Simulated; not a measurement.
# PbTiO3, a composed functional: a self-consistent calculation at fixed positions

Program: an electronic-structure code (development build), plane waves with its own PAW datasets. The cell matches entry 2107531 of the Crystallography Open Database, at 1.046 times its volume per atom.

## Input

Lengths are in Å, energies in eV and positions fractional. Keys for the starting density, mixing and convergence are left out.

```yaml
crystal:
  lattice:
    - [4.02402026, 0.0, 0.0]
    - [0.0, 4.02402026, 0.0]
    - [0.0, 0.0, 4.02402026]
  atoms:
    - { symbol: Pb, position: [0.0, 0.0, 0.0] }
    - { symbol: Ti, position: [0.5, 0.5, 0.5], spin: 1.0 }
    - { symbol: O, position: [0.0, 0.5, 0.5] }
    - { symbol: O, position: [0.5, 0.0, 0.5] }
    - { symbol: O, position: [0.5, 0.5, 0.0] }
kpoints:
  mp_grid: { grid: [3, 3, 3], shift: [0, 0, 0] }
magnetization:
  spin_polarized: true
scf:
  occupations: { method: fermi_dirac, width: 0.0139 }
hamiltonian:
  pseudopotentials: { kind: paw }
  xc:
    exchange: pbe
    correlation: pbe
    exx: { coeff: 0.253, omega: 0.155 }
basis:
  ecutwfc: 420
```

## Result

The hybrid ran on the mesh above. Its free energy and density were then corrected to a 5×5×5 mesh, by adding the change that a PBE run showed between the two meshes.

- Free energy: -16114.6324 eV per cell, -3222.9265 eV per atom (its zero depends on the PAW datasets)
- Valence electrons: 44
- k-points at the start of the run: 4
- Spin: collinear, with every site's spin moment under 0.01 μB

Electrons near each atom are the smooth valence density's integral over a sphere (radii in Å: Pb 1.40, Ti 1.40, O 0.95). The spheres may overlap, only waves up to 11 Å⁻¹ are summed, and the values aren't ionic charges.

| Atom | Electrons |
|---|---|
| Pb 1 | 11.71 |
| Ti 2 | 11.44 |
| O 3 | 5.70 |
| O 4 | 5.70 |
| O 5 | 5.70 |

Long-wave Fourier components of the smooth valence density, as its integral over the cell times exp(-iG·r), in electrons:

| h k l | d, Å | Re | Im |
|---|---|---|---|
| 0 0 1 | 4.024 | -4.32 | 0.00 |
| 0 1 0 | 4.024 | -4.32 | 0.00 |
| 1 0 0 | 4.024 | -4.32 | 0.00 |
| 0 1 1 | 2.845 | 9.41 | 0.00 |
| 0 1 -1 | 2.845 | 9.41 | 0.00 |
| 1 0 1 | 2.845 | 9.41 | 0.00 |
| 1 0 -1 | 2.845 | 9.41 | 0.00 |
| 1 1 0 | 2.845 | 9.41 | 0.00 |
| 1 -1 0 | 2.845 | 9.41 | 0.00 |
| 1 1 1 | 2.323 | 10.9 | 0.00 |
| 1 1 -1 | 2.323 | 10.9 | 0.00 |
| 1 -1 1 | 2.323 | 10.9 | 0.00 |
| 1 -1 -1 | 2.323 | 10.9 | 0.00 |
| 0 0 2 | 2.012 | 18.3 | 0.00 |

This state isn't known to be the ground state.
